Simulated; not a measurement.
# Se2CuCr, r2SCAN +U: a self-consistent calculation at fixed positions

Program: an electronic-structure code (development build), plane waves with its own PAW datasets. The cell is a known structure type with other elements put in, at an estimated volume. It was generated, and needn't be a real material.

## Input

Lengths are in Å, energies in eV and positions fractional. Keys for the starting density, mixing and convergence are left out.

```yaml
crystal:
  lattice:
    - [1.801246, 3.119849, 0.0]
    - [-1.801246, 3.119849, 0.0]
    - [0.0, -2.079896, 6.444209]
  atoms:
    - { symbol: Se, position: [0.735, 0.735, 0.205] }
    - { symbol: Se, position: [0.2579, 0.2579, 0.7737] }
    - { symbol: Cu, position: [0.8517, 0.8517, 0.5551] }
    - { symbol: Cr, position: [0.0, 0.0, 0.0] }
kpoints:
  mp_grid: { grid: [6, 6, 3], shift: [0.0, 0.0, 0.0] }
magnetization:
  spin_polarized: false
scf:
  occupations: { method: fermi_dirac }
  lower_state_search: "off"
hamiltonian:
  pseudopotentials: { kind: paw }
  xc: r2scan
  hubbard:
    projectors: all-electron-ortho-atomic
    sites: [{ species: Cu, l: d, u_eff: 3.36 }]
basis:
  ecutwfc: 500
```

## Result

- Free energy: -20970.2320 eV per cell, -5242.5580 eV per atom (its zero depends on the PAW datasets)
- Energy extrapolated to zero smearing: -20970.1357 eV per cell
- Valence electrons: 65
- k-points at the start of the run: 34
- Spin: not polarised

Electrons near each atom are the smooth valence density's integral over a sphere (radii in Å: Se 1.40, Cu 1.40, Cr 1.40). The spheres may overlap, only waves up to 11 Å⁻¹ are summed, and the values aren't ionic charges.

| Atom | Electrons |
|---|---|
| Se 1 | 15.30 |
| Se 2 | 15.29 |
| Cu 3 | 18.66 |
| Cr 4 | 13.42 |

Eigenvalues of the Hubbard occupation matrices (for one spin):

- Cu 3 3d: 0.97 0.98 0.98 0.99 0.99

Long-wave Fourier components of the smooth valence density, as its integral over the cell times exp(-iG·r), in electrons:

| h k l | d, Å | Re | Im |
|---|---|---|---|
| 0 0 1 | 6.444 | 2.09 | 6.41 |
| 0 0 2 | 3.222 | 0.86 | -12.4 |
| 0 1 0 | 3.080 | 16.7 | 11.8 |
| 1 0 0 | 3.080 | 16.7 | 11.8 |
| 1 1 -1 | 3.080 | 16.7 | -11.8 |
| 0 1 -1 | 2.969 | -16.3 | -12.9 |
| 1 0 -1 | 2.969 | -16.3 | -12.9 |
| 1 1 0 | 2.969 | -16.3 | 12.9 |
| 0 1 1 | 2.621 | 16.0 | -5.87 |
| 1 0 1 | 2.621 | 16.0 | -5.87 |
| 1 1 -2 | 2.621 | 16.0 | 5.87 |
| 0 1 -2 | 2.428 | 0.74 | 13.8 |
| 1 0 -2 | 2.428 | 0.74 | 13.8 |
| 1 1 1 | 2.428 | 0.74 | -13.8 |

This state isn't known to be the ground state.
